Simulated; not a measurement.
# NH3, r2SCAN: a self-consistent calculation at fixed positions

Program: an electronic-structure code (development build), plane waves with its own PAW datasets. The system is an isolated atom, molecule or cluster in a periodic box.

## Input

Lengths are in Å, energies in eV and positions fractional. Keys for the starting density, mixing and convergence are left out.

```yaml
crystal:
  lattice:
    - [9.278923, 0.0, 0.0]
    - [0.0, 9.898871, 0.0]
    - [0.0, 0.0, 9.736177]
  atoms:
    - { symbol: "N", position: [0.531553986, 0.499773718, 0.499113474] }
    - { symbol: H, position: [0.479657991, 0.574291986, 0.549929066] }
    - { symbol: H, position: [0.454150589, 0.455987647, 0.4328217] }
    - { symbol: H, position: [0.545849411, 0.425708014, 0.5671783] }
kpoints:
  mp_grid: { grid: [1, 1, 1], shift: [0.0, 0.0, 0.0] }
magnetization:
  spin_polarized: false
scf:
  occupations: { method: fixed }
  lower_state_search: "off"
hamiltonian:
  pseudopotentials: { kind: paw }
  xc: r2scan
basis:
  ecutwfc: 500
```

## Result

- Free energy: -433.5979 eV per cell, -108.3995 eV per atom (its zero depends on the PAW datasets)
- Valence electrons: 8
- k-points at the start of the run: 1
- Spin: not polarised

Electrons near each atom are the smooth valence density's integral over a sphere (radii in Å: N 1.02, H 0.66). The spheres may overlap, only waves up to 11 Å⁻¹ are summed, and the values aren't ionic charges.

| Atom | Electrons |
|---|---|
| N 1 | 5.44 |
| H 2 | 0.98 |
| H 3 | 0.90 |
| H 4 | 1.01 |

Long-wave Fourier components of the smooth valence density, as its integral over the cell times exp(-iG·r), in electrons:

| h k l | d, Å | Re | Im |
|---|---|---|---|
| 0 1 0 | 9.899 | -7.49 | -0.21 |
| 0 0 1 | 9.736 | -7.49 | 0.18 |
| 1 0 0 | 9.279 | -7.41 | 0.99 |
| 0 1 1 | 6.941 | 7.00 | 0.04 |
| 0 1 -1 | 6.941 | 7.06 | 0.31 |
| 1 1 0 | 6.770 | 7.00 | -0.75 |
| 1 -1 0 | 6.770 | 6.90 | -1.12 |
| 1 0 1 | 6.717 | 6.86 | -1.12 |
| 1 0 -1 | 6.717 | 7.03 | -0.77 |
| 1 1 1 | 5.558 | -6.46 | 0.95 |
| 1 1 -1 | 5.558 | -6.68 | 0.55 |
| 1 -1 1 | 5.558 | -6.44 | 1.12 |
| 1 -1 -1 | 5.558 | -6.53 | 0.98 |
| 0 2 0 | 4.949 | 6.17 | 0.36 |

This state isn't known to be the ground state.
